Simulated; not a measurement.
# FeI2K2Be, r2SCAN +U: a self-consistent calculation at fixed positions

Program: an electronic-structure code (development build), plane waves with its own PAW datasets. The cell is a stack of two films. It was generated, and needn't be a real material.

## Input

Lengths are in Å, energies in eV and positions fractional. Keys for the starting density, mixing and convergence are left out.

```yaml
crystal:
  lattice:
    - [7.564939, 0.001151, -0.037138]
    - [0.522155, 3.989408, -0.001158]
    - [-0.032354, 0.002347, 6.581548]
  atoms:
    - { symbol: Fe, position: [0.620561, 0.584861, 0.247019] }
    - { symbol: I, position: [0.864253, 0.979923, 0.200037] }
    - { symbol: I, position: [0.328214, 0.161349, 0.323431] }
    - { symbol: K, position: [0.938173, 0.369419, 0.636488] }
    - { symbol: K, position: [0.355212, 0.815279, 0.675994] }
    - { symbol: Be, position: [0.208463, 0.320383, 0.874796] }
kpoints:
  mp_grid: { grid: [3, 5, 3], shift: [0.0, 0.0, 0.0] }
magnetization:
  spin_polarized: false
scf:
  occupations: { method: gaussian, width: 0.0894 }
  lower_state_search: "off"
hamiltonian:
  pseudopotentials: { kind: paw }
  xc: r2scan
  hubbard:
    projectors: all-electron-ortho-atomic
    sites: [{ species: Fe, l: d, u_eff: 4.73 }]
basis:
  ecutwfc: 500
```

## Result

- Free energy: -22712.5853 eV per cell, -3785.4309 eV per atom (its zero depends on the PAW datasets)
- Energy extrapolated to zero smearing: -22712.5805 eV per cell
- Valence electrons: 70
- k-points at the start of the run: 23
- Spin: not polarised

Electrons near each atom are the smooth valence density's integral over a sphere (radii in Å: Fe 1.40, I 1.40, K 1.40, Be 1.31). The spheres may overlap, only waves up to 11 Å⁻¹ are summed, and the values aren't ionic charges.

| Atom | Electrons |
|---|---|
| Fe 1 | 15.13 |
| I 2 | 15.14 |
| I 3 | 15.18 |
| K 4 | 7.89 |
| K 5 | 8.03 |
| Be 6 | 1.37 |

Eigenvalues of the Hubbard occupation matrices (for one spin):

- Fe 1 3d: 0.07 0.49 0.98 0.99 0.99

Long-wave Fourier components of the smooth valence density, as its integral over the cell times exp(-iG·r), in electrons:

| h k l | d, Å | Re | Im |
|---|---|---|---|
| 1 0 0 | 7.500 | -5.20 | 3.48 |
| 0 0 1 | 6.581 | -9.13 | -28.9 |
| 1 0 -1 | 4.971 | -8.96 | 0.12 |
| 1 0 1 | 4.923 | 15.9 | 17.3 |
| 0 1 0 | 3.989 | 5.43 | -2.00 |
| 2 0 0 | 3.750 | -5.62 | 18.5 |
| 1 1 0 | 3.729 | -1.78 | -13.8 |
| 0 1 1 | 3.413 | 0.00 | -1.65 |
| 0 1 -1 | 3.410 | 3.84 | 11.4 |
| 1 -1 0 | 3.346 | 15.8 | -0.83 |
| 0 0 2 | 3.291 | -31.4 | -7.11 |
| 2 0 -1 | 3.272 | 0.93 | -13.5 |
| 1 1 -1 | 3.250 | 2.16 | 7.40 |
| 2 0 1 | 3.245 | -0.86 | 1.41 |

This state isn't known to be the ground state.
